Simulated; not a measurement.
# NbCrF6, PBE +U: a self-consistent calculation at fixed positions

Program: an electronic-structure code (development build), plane waves with its own PAW datasets. The cell is a slab in vacuum. It was generated, and needn't be a real material.

## Input

Lengths are in Å, energies in eV and positions fractional. Keys for the starting density, mixing and convergence are left out.

```yaml
crystal:
  lattice:
    - [5.765319, 0.0, 0.0]
    - [2.70339, -4.800642, 0.0]
    - [0.0, 0.0, 20.27497532]
  atoms:
    - { symbol: Nb, position: [0.70553, 0.852599, 0.52009245], spin: 1.0 }
    - { symbol: Cr, position: [0.422467, 0.470575, 0.41923602], spin: -3.0 }
    - { symbol: F, position: [0.815239, 0.003259, 0.57973623] }
    - { symbol: F, position: [0.88163, 0.476937, 0.57758838] }
    - { symbol: F, position: [0.589465, 0.662546, 0.47638224] }
    - { symbol: F, position: [0.575287, 0.158451, 0.46832611] }
    - { symbol: F, position: [0.415438, 0.953659, 0.58076398] }
    - { symbol: F, position: [0.07573, 0.685624, 0.48953096] }
kpoints:
  mp_grid: { grid: [4, 4, 1], shift: [0.0, 0.0, 0.0] }
magnetization:
  spin_polarized: true
scf:
  occupations: { method: fermi_dirac }
hamiltonian:
  pseudopotentials: { kind: paw }
  xc: pbe
  hubbard:
    projectors: all-electron-ortho-atomic
    sites: [{ species: Cr, l: d, u_eff: 6.65 }]
efield:
  axis: 3
  dipole_correction: true
  amplitude: -0.207
basis:
  ecutwfc: 420
```

## Result

- Free energy: -12778.9730 eV per cell, -1597.3716 eV per atom (its zero depends on the PAW datasets)
- Energy extrapolated to zero smearing: -12778.9715 eV per cell
- Valence electrons: 69
- k-points at the start of the run: 10
- Spin: collinear
- Total spin moment of the cell: about -5.0 μB

Electrons near each atom are the smooth valence density's integral over a sphere (radii in Å: Nb 1.40, Cr 1.40, F 0.96). The spheres may overlap, only waves up to 11 Å⁻¹ are summed, and the values aren't ionic charges. The spin moments are the program's own, from other spheres that don't overlap.

| Atom | Electrons | Spin moment, μB |
|---|---|---|
| Nb 1 | 13.08 | -0.01 |
| Cr 2 | 13.42 | -3.23 |
| F 3 | 6.78 | 0.00 |
| F 4 | 6.63 | 0.01 |
| F 5 | 6.89 | 0.00 |
| F 6 | 6.92 | 0.00 |
| F 7 | 6.67 | 0.00 |
| F 8 | 6.73 | 0.00 |

Eigenvalues of the Hubbard occupation matrices (spin up; spin down):

- Cr 2 3d: 0.01 0.01 0.02 0.03 0.05; 0.95 0.98 0.99 0.99 1.00

Long-wave Fourier components of the smooth valence density, as its integral over the cell times exp(-iG·r), in electrons:

| h k l | d, Å | Re | Im |
|---|---|---|---|
| 0 0 1 | 20.275 | -63.7 | 2.30 |
| 0 0 2 | 10.137 | 49.5 | -3.76 |
| 0 0 3 | 6.758 | -30.3 | 3.70 |
| 0 0 4 | 5.069 | 11.3 | -1.89 |
| 1 0 0 | 5.024 | -16.6 | 14.1 |
| 1 0 1 | 4.876 | 8.95 | -6.62 |
| 1 0 -1 | 4.876 | 21.3 | -20.7 |
| 1 1 0 | 4.861 | -5.73 | 13.0 |
| 0 1 0 | 4.801 | -2.17 | 12.1 |
| 1 1 1 | 4.727 | 11.7 | -20.5 |
| 1 1 -1 | 4.727 | 0.28 | -4.24 |
| 0 1 1 | 4.671 | -0.61 | -2.89 |
| 0 1 -1 | 4.671 | 3.85 | -21.3 |
| 1 0 2 | 4.501 | -0.54 | 0.04 |

This state isn't known to be the ground state.
